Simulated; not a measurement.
# Ga2H2Cd, r2SCAN with spin-orbit coupling: a self-consistent calculation at fixed positions

Program: an electronic-structure code (development build), plane waves with its own PAW datasets. The cell is a crystal's, with a point defect. It was generated, and needn't be a real material.

## Input

Lengths are in Å, energies in eV and positions fractional. Keys for the starting density, mixing and convergence are left out.

```yaml
crystal:
  lattice:
    - [2.132904, 3.75905, -0.02384]
    - [-2.174542, 3.783089, -0.002899]
    - [-0.022399, -0.016512, 4.72659]
  atoms:
    - { symbol: Ga, position: [0.342133, 0.332469, 0.459216] }
    - { symbol: Ga, position: [0.722919, 0.621011, 0.539065] }
    - { symbol: H, position: [0.318418, 0.335951, 0.110884] }
    - { symbol: H, position: [0.652777, 0.656052, 0.907041] }
    - { symbol: Cd, position: [0.996473, 0.98837, 0.007585] }
kpoints:
  mp_grid: { grid: [5, 5, 4], shift: [0.0, 0.0, 0.0] }
magnetization:
  noncollinear: true
  spin_orbit: true
scf:
  occupations: { method: cold, width: 0.0479 }
hamiltonian:
  pseudopotentials: { kind: paw_fr }
  xc: r2scan
basis:
  ecutwfc: 500
```

## Result

- Free energy: -15865.8428 eV per cell, -3173.1686 eV per atom (its zero depends on the PAW datasets)
- Energy extrapolated to zero smearing: -15865.8427 eV per cell
- Valence electrons: 48
- k-points at the start of the run: 51
- Spin: spinor wavefunctions, with every site's spin moment under 0.01 μB

Electrons near each atom are the smooth valence density's integral over a sphere (radii in Å: Ga 1.40, H 0.66, Cd 1.40). The spheres may overlap, only waves up to 11 Å⁻¹ are summed, and the values aren't ionic charges.

| Atom | Electrons |
|---|---|
| Ga 1 | 12.19 |
| Ga 2 | 12.11 |
| H 3 | 0.65 |
| H 4 | 0.62 |
| Cd 5 | 18.50 |

Long-wave Fourier components of the smooth valence density, as its integral over the cell times exp(-iG·r), in electrons:

| h k l | d, Å | Re | Im |
|---|---|---|---|
| 0 0 1 | 4.726 | -3.21 | -0.98 |
| 1 1 0 | 3.771 | 4.17 | 1.97 |
| 0 1 0 | 3.758 | 1.96 | -0.74 |
| 1 0 0 | 3.722 | 7.14 | 1.75 |
| 1 1 -1 | 2.958 | 16.9 | 1.36 |
| 0 1 1 | 2.949 | 19.1 | 1.48 |
| 1 0 -1 | 2.941 | 23.6 | -1.23 |
| 1 1 1 | 2.938 | 26.1 | -0.03 |
| 0 1 -1 | 2.935 | 27.4 | 3.60 |
| 1 0 1 | 2.908 | 14.0 | -0.81 |
| 0 0 2 | 2.363 | 25.2 | -0.96 |
| 1 2 0 | 2.182 | 25.8 | 3.15 |
| 2 1 0 | 2.161 | 25.0 | -2.33 |
| 1 -1 0 | 2.154 | 24.3 | -5.26 |

This state isn't known to be the ground state.
